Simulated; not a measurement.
# ITl2Cl6, a composed functional: a self-consistent calculation at fixed positions

Program: an electronic-structure code (development build), plane waves with its own PAW datasets. The cell is a known structure type with other elements put in, at an estimated volume. It was generated, and needn't be a real material.

## Input

Lengths are in Å, energies in eV and positions fractional. Keys for the starting density, mixing and convergence are left out.

```yaml
crystal:
  lattice:
    - [0.0, 5.07523, 5.07523]
    - [5.07523, 0.0, 5.07523]
    - [5.07523, 5.07523, 0.0]
  atoms:
    - { symbol: I, position: [0.0, 0.0, 0.0] }
    - { symbol: Tl, position: [0.25, 0.25, 0.25] }
    - { symbol: Tl, position: [0.75, 0.75, 0.75] }
    - { symbol: Cl, position: [0.755, 0.245, 0.245] }
    - { symbol: Cl, position: [0.245, 0.755, 0.245] }
    - { symbol: Cl, position: [0.245, 0.755, 0.755] }
    - { symbol: Cl, position: [0.755, 0.245, 0.755] }
    - { symbol: Cl, position: [0.245, 0.245, 0.755] }
    - { symbol: Cl, position: [0.755, 0.755, 0.245] }
kpoints:
  mp_grid: { grid: [3, 3, 3], shift: [0.0, 0.0, 0.0] }
magnetization:
  spin_polarized: false
scf:
  occupations: { method: fermi_dirac }
  lower_state_search: "off"
hamiltonian:
  pseudopotentials: { kind: paw }
  xc: { exchange: b88, correlation: vwn5 }
basis:
  ecutwfc: 420
```

## Result

- Free energy: -37377.1827 eV per cell, -4153.0203 eV per atom (its zero depends on the PAW datasets)
- Energy extrapolated to zero smearing: -37377.1204 eV per cell
- Valence electrons: 85
- k-points at the start of the run: 4
- Spin: not polarised

Electrons near each atom are the smooth valence density's integral over a sphere (radii in Å: I 1.40, Tl 1.40, Cl 1.28). The spheres may overlap, only waves up to 11 Å⁻¹ are summed, and the values aren't ionic charges.

| Atom | Electrons |
|---|---|
| I 1 | 15.04 |
| Tl 2 | 11.09 |
| Tl 3 | 11.09 |
| Cl 4 | 6.22 |
| Cl 5 | 6.22 |
| Cl 6 | 6.22 |
| Cl 7 | 6.22 |
| Cl 8 | 6.22 |
| Cl 9 | 6.22 |

Long-wave Fourier components of the smooth valence density, as its integral over the cell times exp(-iG·r), in electrons:

| h k l | d, Å | Re | Im |
|---|---|---|---|
| 0 0 1 | 5.860 | 15.3 | 0.00 |
| 0 1 0 | 5.860 | 15.3 | 0.00 |
| 1 0 0 | 5.860 | 15.3 | 0.00 |
| 1 1 1 | 5.860 | 15.3 | 0.00 |
| 0 1 1 | 5.075 | 4.66 | 0.00 |
| 1 0 1 | 5.075 | 4.66 | 0.00 |
| 1 1 0 | 5.075 | 4.66 | 0.00 |
| 0 1 -1 | 3.589 | 18.8 | 0.00 |
| 1 0 -1 | 3.589 | 18.8 | 0.00 |
| 1 1 2 | 3.589 | 18.8 | 0.00 |
| 1 -1 0 | 3.589 | 18.8 | 0.00 |
| 1 2 1 | 3.589 | 18.8 | 0.00 |
| 2 1 1 | 3.589 | 18.8 | 0.00 |
| 0 1 2 | 3.061 | 9.87 | 0.00 |

This state isn't known to be the ground state.
